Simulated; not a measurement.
# Pt8Bi8, a composed functional: a self-consistent calculation at fixed positions

Program: an electronic-structure code (development build), plane waves with its own PAW datasets. The cell is a slab in vacuum. It was generated, and needn't be a real material.

## Input

Lengths are in Å, energies in eV and positions fractional. Keys for the starting density, mixing and convergence are left out.

```yaml
crystal:
  lattice:
    - [5.37709, 0.0, 0.0]
    - [0.012352, -4.205367, 0.0]
    - [0.0, 0.0, 30.44670132]
  atoms:
    - { symbol: Pt, position: [0.01057, 0.563257, 0.35301353] }
    - { symbol: Pt, position: [0.020593, 0.012516, 0.47101953] }
    - { symbol: Pt, position: [0.002526, 0.389816, 0.60681109] }
    - { symbol: Pt, position: [0.042098, 0.962489, 0.72082362] }
    - { symbol: Pt, position: [0.415126, 0.587409, 0.36304328] }
    - { symbol: Pt, position: [0.552179, 0.975187, 0.47682229] }
    - { symbol: Pt, position: [0.54416, 0.531184, 0.60600652] }
    - { symbol: Pt, position: [0.477039, 0.96734, 0.7176093] }
    - { symbol: Bi, position: [0.258189, 0.552192, 0.27917639] }
    - { symbol: Bi, position: [0.286145, 0.032341, 0.39707198] }
    - { symbol: Bi, position: [0.287271, 0.540587, 0.51608826] }
    - { symbol: Bi, position: [0.249892, 0.969448, 0.65957449] }
    - { symbol: Bi, position: [0.716183, 0.082233, 0.32222535] }
    - { symbol: Bi, position: [0.769349, 0.485137, 0.4365246] }
    - { symbol: Bi, position: [0.767653, 0.028058, 0.55473789] }
    - { symbol: Bi, position: [0.859925, 0.445148, 0.68749146] }
kpoints:
  mp_grid: { grid: [4, 4, 1], shift: [0.5, 0.0, 0.0] }
magnetization:
  spin_polarized: false
scf:
  occupations: { method: fermi_dirac }
  lower_state_search: "off"
hamiltonian:
  pseudopotentials: { kind: paw }
  xc: { exchange: r2scan, correlation: pbe }
efield:
  axis: 3
  dipole_correction: true
  amplitude: 0.18
basis:
  ecutwfc: 500
```

## Result

- Free energy: -199540.9784 eV per cell, -12471.3111 eV per atom (its zero depends on the PAW datasets)
- Energy extrapolated to zero smearing: -199540.8411 eV per cell
- Valence electrons: 264
- k-points at the start of the run: 8
- Spin: not polarised

Electrons near each atom are the smooth valence density's integral over a sphere (radii in Å: Pt 1.40, Bi 1.40). The spheres may overlap, only waves up to 11 Å⁻¹ are summed, and the values aren't ionic charges.

| Atom | Electrons |
|---|---|
| Pt 1 | 17.56 |
| Pt 2 | 17.31 |
| Pt 3 | 17.24 |
| Pt 4 | 17.79 |
| Pt 5 | 17.90 |
| Pt 6 | 17.39 |
| Pt 7 | 17.02 |
| Pt 8 | 17.55 |
| Bi 9 | 12.84 |
| Bi 10 | 13.34 |
| Bi 11 | 12.87 |
| Bi 12 | 13.83 |
| Bi 13 | 12.84 |
| Bi 14 | 13.02 |
| Bi 15 | 12.95 |
| Bi 16 | 13.11 |

Long-wave Fourier components of the smooth valence density, as its integral over the cell times exp(-iG·r), in electrons:

| h k l | d, Å | Re | Im |
|---|---|---|---|
| 0 0 1 | 30.447 | -170 | 13.6 |
| 0 0 2 | 15.223 | 2.10 | 3.56 |
| 0 0 3 | 10.149 | 60.8 | -27.5 |
| 0 0 4 | 7.612 | -8.36 | 18.4 |
| 0 0 5 | 6.089 | -35.0 | 10.6 |
| 1 0 0 | 5.377 | 4.69 | -10.7 |
| 1 0 1 | 5.295 | -8.14 | 7.76 |
| 1 0 -1 | 5.295 | 6.92 | -8.66 |
| 0 0 6 | 5.074 | 14.5 | -10.1 |
| 1 0 2 | 5.070 | 1.78 | 9.85 |
| 1 0 -2 | 5.070 | -14.2 | 22.1 |
| 1 0 3 | 4.751 | 1.25 | -15.4 |
| 1 0 -3 | 4.751 | 12.8 | -10.6 |
| 1 0 4 | 4.392 | 4.68 | 6.49 |

This state isn't known to be the ground state.
